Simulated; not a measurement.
# Si4Rh4EuHo3, r2SCAN +U: a self-consistent calculation at fixed positions

Program: an electronic-structure code (development build), plane waves with its own PAW datasets. The cell is a crystal's, with a point defect. It was generated, and needn't be a real material.

## Input

Lengths are in Å, energies in eV and positions fractional. Keys for the starting density, mixing and convergence are left out.

```yaml
crystal:
  lattice:
    - [6.869687, -0.033038, -0.009824]
    - [-0.020372, 4.24482, -0.114262]
    - [-0.010801, -0.203716, 7.190628]
  atoms:
    - { symbol: Si, position: [0.286988, 0.227989, 0.396447] }
    - { symbol: Si, position: [0.225554, 0.74478, 0.892625] }
    - { symbol: Si, position: [0.779208, 0.249582, 0.100672] }
    - { symbol: Si, position: [0.705398, 0.749269, 0.59609] }
    - { symbol: Rh, position: [0.148306, 0.247621, 0.072748] }
    - { symbol: Rh, position: [0.34799, 0.767361, 0.562335] }
    - { symbol: Rh, position: [0.650847, 0.259057, 0.425227] }
    - { symbol: Rh, position: [0.85194, 0.749284, 0.93907] }
    - { symbol: Eu, position: [0.006815, 0.256188, 0.681834] }
    - { symbol: Ho, position: [0.500341, 0.762201, 0.194719] }
    - { symbol: Ho, position: [0.514109, 0.259794, 0.812668] }
    - { symbol: Ho, position: [0.988655, 0.739754, 0.317032] }
kpoints:
  mp_grid: { grid: [3, 4, 3], shift: [0.5, 0.0, 0.5] }
magnetization:
  spin_polarized: false
scf:
  occupations: { method: fermi_dirac, width: 0.0643 }
hamiltonian:
  pseudopotentials: { kind: paw }
  xc: r2scan
  hubbard:
    projectors: all-electron-ortho-atomic
    sites:
      - { species: Eu, l: f, u_eff: 6.89 }
      - { species: Ho, l: f, u_eff: 5.47 }
      - { species: Rh, l: d, u_eff: 3.49 }
basis:
  ecutwfc: 500
```

## Result

- Free energy: -70970.8810 eV per cell, -5914.2401 eV per atom (its zero depends on the PAW datasets)
- Energy extrapolated to zero smearing: -70970.8102 eV per cell
- Valence electrons: 164
- k-points at the start of the run: 19
- Spin: not polarised

Electrons near each atom are the smooth valence density's integral over a sphere (radii in Å: Si 1.40, Rh 1.40, Eu 1.40, Ho 1.40). The spheres may overlap, only waves up to 11 Å⁻¹ are summed, and the values aren't ionic charges.

| Atom | Electrons |
|---|---|
| Si 1 | 3.68 |
| Si 2 | 3.54 |
| Si 3 | 3.68 |
| Si 4 | 3.66 |
| Rh 5 | 16.52 |
| Rh 6 | 16.63 |
| Rh 7 | 16.65 |
| Rh 8 | 16.54 |
| Eu 9 | 14.75 |
| Ho 10 | 18.96 |
| Ho 11 | 18.93 |
| Ho 12 | 18.94 |

Eigenvalues of the Hubbard occupation matrices (for one spin):

- Rh 5 4d: 0.82 0.83 0.86 0.86 0.88
- Rh 6 4d: 0.82 0.83 0.85 0.87 0.88
- Rh 7 4d: 0.82 0.83 0.85 0.86 0.88
- Rh 8 4d: 0.81 0.84 0.86 0.86 0.88
- Eu 9 4f: 0.01 0.01 0.01 0.01 1.00 1.00 1.00
- Ho 10 4f: 0.01 0.10 1.00 1.00 1.00 1.00 1.00
- Ho 11 4f: 0.01 0.10 1.00 1.00 1.00 1.00 1.00
- Ho 12 4f: 0.01 0.10 1.00 1.00 1.00 1.00 1.00

Long-wave Fourier components of the smooth valence density, as its integral over the cell times exp(-iG·r), in electrons:

| h k l | d, Å | Re | Im |
|---|---|---|---|
| 0 0 1 | 7.183 | -0.17 | -6.25 |
| 1 0 0 | 6.869 | -4.07 | 2.30 |
| 1 0 -1 | 4.973 | 6.47 | 4.51 |
| 1 0 1 | 4.956 | 8.04 | -2.28 |
| 0 1 0 | 4.240 | -0.20 | 4.01 |
| 0 1 -1 | 3.743 | -27.9 | -1.41 |
| 1 -1 0 | 3.624 | -2.03 | -6.14 |
| 1 1 0 | 3.592 | -1.93 | 1.75 |
| 0 0 2 | 3.591 | -5.09 | 4.05 |
| 0 1 1 | 3.566 | 27.1 | -3.21 |
| 2 0 0 | 3.435 | 33.9 | -1.57 |
| 1 -1 1 | 3.296 | 33.8 | 2.09 |
| 1 1 -1 | 3.277 | -23.6 | -2.73 |
| 1 0 -2 | 3.187 | 29.8 | -1.76 |

This state isn't known to be the ground state.
